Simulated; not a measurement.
# H16Se8Tl, PBE: a self-consistent calculation at fixed positions

Program: an electronic-structure code (development build), plane waves with its own PAW datasets. The cell is a crystal's, with a point defect. It was generated, and needn't be a real material.

## Input

Lengths are in Å, energies in eV and positions fractional. Keys for the starting density, mixing and convergence are left out.

```yaml
crystal:
  lattice:
    - [-0.086037, 6.506347, 6.251558]
    - [6.506501, 0.020424, 6.145097]
    - [6.457228, -0.241771, -6.095824]
  atoms:
    - { symbol: H, position: [0.251549, 0.116748, 0.140843] }
    - { symbol: H, position: [0.236165, 0.655904, 0.108516] }
    - { symbol: H, position: [0.733727, 0.114233, 0.123064] }
    - { symbol: H, position: [0.266776, 0.111028, 0.626146] }
    - { symbol: H, position: [0.75498, 0.623931, 0.124331] }
    - { symbol: H, position: [0.25046, 0.623342, 0.642094] }
    - { symbol: H, position: [0.735108, 0.142857, 0.618822] }
    - { symbol: H, position: [0.726601, 0.623416, 0.599909] }
    - { symbol: H, position: [0.725922, 0.398839, 0.362334] }
    - { symbol: H, position: [0.76811, 0.873725, 0.377922] }
    - { symbol: H, position: [0.236393, 0.390117, 0.382878] }
    - { symbol: H, position: [0.748862, 0.387231, 0.870569] }
    - { symbol: H, position: [0.222786, 0.890639, 0.343135] }
    - { symbol: H, position: [0.755272, 0.883503, 0.865778] }
    - { symbol: H, position: [0.243094, 0.387919, 0.866218] }
    - { symbol: H, position: [0.227876, 0.87695, 0.864429] }
    - { symbol: Se, position: [0.005883, 0.995066, 0.984196] }
    - { symbol: Se, position: [0.010217, 0.505392, 0.000394] }
    - { symbol: Se, position: [0.519752, 0.981814, 0.990756] }
    - { symbol: Se, position: [0.98849, 0.013143, 0.482922] }
    - { symbol: Se, position: [0.502704, 0.512446, 0.012097] }
    - { symbol: Se, position: [0.995388, 0.515148, 0.502154] }
    - { symbol: Se, position: [0.523065, 0.987887, 0.505911] }
    - { symbol: Se, position: [0.482096, 0.529799, 0.467365] }
    - { symbol: Tl, position: [0.016446, 0.703272, 0.832996] }
kpoints:
  mp_grid: { grid: [3, 3, 3], shift: [0.5, 0.5, 0.0] }
magnetization:
  spin_polarized: false
scf:
  occupations: { method: fermi_dirac }
  lower_state_search: "off"
hamiltonian:
  pseudopotentials: { kind: paw }
  xc: pbe
basis:
  ecutwfc: 420
```

## Result

- Free energy: -55414.0926 eV per cell, -2216.5637 eV per atom (its zero depends on the PAW datasets)
- Energy extrapolated to zero smearing: -55413.9128 eV per cell
- Valence electrons: 157
- k-points at the start of the run: 14
- Spin: not polarised

Electrons near each atom are the smooth valence density's integral over a sphere (radii in Å: H 0.66, Se 1.40, Tl 1.40). The spheres may overlap, only waves up to 11 Å⁻¹ are summed, and the values aren't ionic charges.

| Atom | Electrons |
|---|---|
| H 1 | 0.41 |
| H 2 | 0.48 |
| H 3 | 0.40 |
| H 4 | 0.40 |
| H 5 | 0.40 |
| H 6 | 0.40 |
| H 7 | 0.40 |
| H 8 | 0.41 |
| H 9 | 0.41 |
| H 10 | 0.40 |
| H 11 | 0.40 |
| H 12 | 0.40 |
| H 13 | 0.40 |
| H 14 | 0.44 |
| H 15 | 0.43 |
| H 16 | 0.41 |
| Se 17 | 14.51 |
| Se 18 | 14.87 |
| Se 19 | 14.45 |
| Se 20 | 14.46 |
| Se 21 | 14.50 |
| Se 22 | 14.46 |
| Se 23 | 14.49 |
| Se 24 | 14.45 |
| Tl 25 | 11.36 |

Long-wave Fourier components of the smooth valence density, as the integral over the cell of the density times exp(-iG·r), in electrons:

| h k l | d, Å | Re | Im |
|---|---|---|---|
| 1 0 -1 | 7.463 | 4.68 | -14.6 |
| 1 1 0 | 7.338 | -1.82 | 12.2 |
| 0 1 0 | 7.291 | -3.07 | 19.0 |
| 0 0 1 | 7.093 | 5.86 | 7.08 |
| 0 1 1 | 6.479 | -10.6 | 7.36 |
| 1 0 0 | 6.368 | 11.1 | 1.37 |
| 1 1 -1 | 6.116 | 9.24 | 12.0 |
| 1 -1 -1 | 4.622 | -9.41 | 0.43 |
| 2 1 -1 | 4.507 | 7.50 | 2.87 |
| 1 2 0 | 4.467 | -7.85 | -4.29 |
| 1 1 1 | 4.465 | -9.00 | -2.50 |
| 1 0 -2 | 4.428 | -4.81 | -6.31 |
| 0 1 -1 | 4.321 | 5.44 | 2.42 |
| 1 -1 -2 | 3.923 | -4.65 | 8.35 |

This state isn't known to be the ground state.
